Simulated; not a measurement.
# In2TmFe2, PBE: a self-consistent calculation at fixed positions

Program: an electronic-structure code (development build), plane waves with its own PAW datasets. The cell is a known structure type with other elements put in, at an estimated volume. It was generated, and needn't be a real material.

## Input

Lengths are in Å, energies in eV and positions fractional. Keys for the starting density, mixing and convergence are left out.

```yaml
crystal:
  lattice:
    - [0.0, 4.206616, 0.0]
    - [4.206616, 0.0, 0.0]
    - [2.103308, 2.103308, -5.575711]
  atoms:
    - { symbol: In, position: [0.375, 0.375, 0.25] }
    - { symbol: In, position: [0.625, 0.625, 0.75] }
    - { symbol: Tm, position: [0.0, 0.0, 0.0] }
    - { symbol: Fe, position: [0.75, 0.25, 0.5] }
    - { symbol: Fe, position: [0.25, 0.75, 0.5] }
kpoints:
  mp_grid: { grid: [5, 5, 3], shift: [0.5, 0.5, 0.0] }
magnetization:
  spin_polarized: false
scf:
  occupations: { method: fermi_dirac }
  lower_state_search: "off"
hamiltonian:
  pseudopotentials: { kind: paw }
  xc: pbe
basis:
  ecutwfc: 420
```

## Result

- Free energy: -33066.2863 eV per cell, -6613.2573 eV per atom (its zero depends on the PAW datasets)
- Energy extrapolated to zero smearing: -33065.9483 eV per cell
- Valence electrons: 81
- k-points at the start of the run: 24
- Spin: not polarised

Electrons near each atom are the smooth valence density's integral over a sphere (radii in Å: In 1.40, Tm 1.40, Fe 1.40). The spheres may overlap, only waves up to 11 Å⁻¹ are summed, and the values aren't ionic charges.

| Atom | Electrons |
|---|---|
| In 1 | 11.86 |
| In 2 | 11.86 |
| Tm 3 | 20.79 |
| Fe 4 | 15.62 |
| Fe 5 | 15.62 |

Long-wave Fourier components of the smooth valence density, as its integral over the cell times exp(-iG·r), in electrons:

| h k l | d, Å | Re | Im |
|---|---|---|---|
| 0 0 1 | 5.576 | -8.76 | 0.00 |
| 0 1 0 | 3.936 | 4.89 | 0.00 |
| 0 1 1 | 3.936 | 4.89 | 0.00 |
| 1 0 0 | 3.936 | 4.89 | 0.00 |
| 1 0 1 | 3.936 | 4.89 | 0.00 |
| 1 1 1 | 2.974 | 7.90 | 0.00 |
| 1 -1 0 | 2.974 | 7.90 | 0.00 |
| 0 0 2 | 2.788 | 22.7 | 0.00 |
| 0 1 2 | 2.785 | 25.0 | 0.00 |
| 0 1 -1 | 2.785 | 25.0 | 0.00 |
| 1 0 2 | 2.785 | 25.0 | 0.00 |
| 1 0 -1 | 2.785 | 25.0 | 0.00 |
| 1 1 0 | 2.624 | 35.5 | 0.00 |
| 1 1 2 | 2.624 | 35.5 | 0.00 |

This state isn't known to be the ground state.
